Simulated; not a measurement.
# Ba3Li4N6Ge2, PBE: a self-consistent calculation at fixed positions

Program: an electronic-structure code (development build), plane waves with its own PAW datasets. The cell is a known structure type with other elements put in, then strained and with its atoms displaced. It was generated, and needn't be a real material.

## Input

Lengths are in Å, energies in eV and positions fractional. Keys for the starting density, mixing and convergence are left out.

```yaml
crystal:
  lattice:
    - [3.087551, 5.340505, -0.070537]
    - [2.968837, -5.267768, 0.105377]
    - [0.103181, 0.112466, -6.245306]
  atoms:
    - { symbol: Ba, position: [0.996567, 0.996335, 0.00229] }
    - { symbol: Li, position: [0.543429, 0.176296, 0.87962] }
    - { symbol: Li, position: [0.809525, 0.451783, 0.113786] }
    - { symbol: Li, position: [0.458243, 0.809924, 0.116083] }
    - { symbol: Li, position: [0.191423, 0.540723, 0.885216] }
    - { symbol: Ba, position: [0.202492, 0.810416, 0.499207] }
    - { symbol: Ba, position: [0.811617, 0.193975, 0.503338] }
    - { symbol: "N", position: [0.55432, 0.858905, 0.795965] }
    - { symbol: "N", position: [0.134831, 0.455171, 0.203596] }
    - { symbol: "N", position: [0.459372, 0.147241, 0.195952] }
    - { symbol: "N", position: [0.868346, 0.555196, 0.801009] }
    - { symbol: "N", position: [0.296326, 0.297625, 0.632627] }
    - { symbol: "N", position: [0.694042, 0.69196, 0.374931] }
    - { symbol: Ge, position: [0.615029, 0.609906, 0.680682] }
    - { symbol: Ge, position: [0.3916, 0.386647, 0.326424] }
kpoints:
  mp_grid: { grid: [4, 4, 3], shift: [0.0, 0.0, 0.0] }
magnetization:
  spin_polarized: false
scf:
  occupations: { method: fermi_dirac }
  lower_state_search: "off"
hamiltonian:
  pseudopotentials: { kind: paw }
  xc: pbe
basis:
  ecutwfc: 420
```

## Result

- Free energy: -29567.3489 eV per cell, -1971.1566 eV per atom (its zero depends on the PAW datasets)
- Energy extrapolated to zero smearing: -29567.3488 eV per cell
- Valence electrons: 100
- k-points at the start of the run: 26
- Spin: not polarised

Electrons near each atom are the smooth valence density's integral over a sphere (radii in Å: Ba 1.40, Li 1.40, N 1.02, Ge 1.40). The spheres may overlap, only waves up to 11 Å⁻¹ are summed, and the values aren't ionic charges.

| Atom | Electrons |
|---|---|
| Ba 1 | 7.52 |
| Li 2 | 3.39 |
| Li 3 | 3.39 |
| Li 4 | 3.33 |
| Li 5 | 3.29 |
| Ba 6 | 7.56 |
| Ba 7 | 7.57 |
| N 8 | 4.93 |
| N 9 | 4.84 |
| N 10 | 4.90 |
| N 11 | 4.87 |
| N 12 | 4.85 |
| N 13 | 4.90 |
| Ge 14 | 14.04 |
| Ge 15 | 14.01 |

Long-wave Fourier components of the smooth valence density, as its integral over the cell times exp(-iG·r), in electrons:

| h k l | d, Å | Re | Im |
|---|---|---|---|
| 0 0 1 | 6.243 | -11.6 | 0.49 |
| 1 0 0 | 5.310 | -15.5 | 0.57 |
| 1 -1 0 | 5.301 | 16.4 | -0.25 |
| 0 1 0 | 5.207 | -15.5 | -0.06 |
| 1 -1 1 | 4.111 | -8.27 | 0.41 |
| 1 0 1 | 4.098 | -5.39 | 0.68 |
| 0 1 -1 | 4.015 | 21.9 | 0.19 |
| 1 0 -1 | 3.994 | 21.8 | 0.23 |
| 0 1 1 | 3.983 | -5.72 | 0.58 |
| 1 -1 -1 | 3.974 | -7.85 | -0.54 |
| 0 0 2 | 3.122 | -12.2 | 0.20 |
| 2 -1 0 | 3.083 | -11.0 | 1.04 |
| 1 1 0 | 3.027 | -4.97 | -0.06 |
| 1 -2 0 | 3.022 | -10.5 | 0.44 |

This state isn't known to be the ground state.
